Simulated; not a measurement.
# AlAsAu4, a composed functional: a self-consistent calculation at fixed positions

Program: an electronic-structure code (development build), plane waves with its own PAW datasets. The cell is a known structure type with other elements put in, at an estimated volume. It was generated, and needn't be a real material.

## Input

Lengths are in Å, energies in eV and positions fractional. Keys for the starting density, mixing and convergence are left out.

```yaml
crystal:
  lattice:
    - [-2.878818, 2.878818, 3.901092]
    - [2.878818, -2.878818, 3.901092]
    - [2.878818, 2.878818, -3.901092]
  atoms:
    - { symbol: Al, position: [0.0, 0.0, 0.0] }
    - { symbol: As, position: [0.25, 0.75, 0.5] }
    - { symbol: Au, position: [0.389, 0.35, 0.503] }
    - { symbol: Au, position: [0.65, 0.153, 0.039] }
    - { symbol: Au, position: [0.847, 0.886, 0.497] }
    - { symbol: Au, position: [0.114, 0.611, 0.961] }
kpoints:
  mp_grid: { grid: [4, 4, 5], shift: [0.5, 0.5, 0.5] }
magnetization:
  spin_polarized: false
scf:
  occupations: { method: fermi_dirac }
  lower_state_search: "off"
hamiltonian:
  pseudopotentials: { kind: paw }
  xc: { exchange: r2scan, correlation: pbesol }
basis:
  ecutwfc: 500
```

## Result

- Free energy: -58119.5577 eV per cell, -9686.5929 eV per atom (its zero depends on the PAW datasets)
- Energy extrapolated to zero smearing: -58119.5312 eV per cell
- Valence electrons: 94
- k-points at the start of the run: 40
- Spin: not polarised

Electrons near each atom are the smooth valence density's integral over a sphere (radii in Å: Al 1.40, As 1.40, Au 1.40). The spheres may overlap, only waves up to 11 Å⁻¹ are summed, and the values aren't ionic charges.

| Atom | Electrons |
|---|---|
| Al 1 | 3.18 |
| As 2 | 14.34 |
| Au 3 | 17.93 |
| Au 4 | 17.93 |
| Au 5 | 17.93 |
| Au 6 | 17.93 |

Long-wave Fourier components of the smooth valence density, as its integral over the cell times exp(-iG·r), in electrons:

| h k l | d, Å | Re | Im |
|---|---|---|---|
| 0 1 0 | 4.633 | 1.14 | 7.29 |
| 0 1 -1 | 4.633 | 1.14 | -7.29 |
| 1 0 0 | 4.633 | 1.14 | -7.29 |
| 1 0 -1 | 4.633 | 1.14 | 7.29 |
| 0 0 1 | 4.071 | -11.5 | 0.00 |
| 1 -1 0 | 4.071 | -11.4 | 0.00 |
| 1 1 -1 | 3.901 | -5.41 | 0.00 |
| 1 -1 1 | 2.879 | -33.8 | 0.00 |
| 1 -1 -1 | 2.879 | -33.8 | 0.00 |
| 0 2 -1 | 2.817 | 9.94 | -43.4 |
| 1 1 0 | 2.817 | 9.94 | 43.4 |
| 1 1 -2 | 2.817 | 9.94 | 43.4 |
| 2 0 -1 | 2.817 | 9.94 | -43.4 |
| 0 1 1 | 2.445 | -6.28 | -11.8 |

This state isn't known to be the ground state.
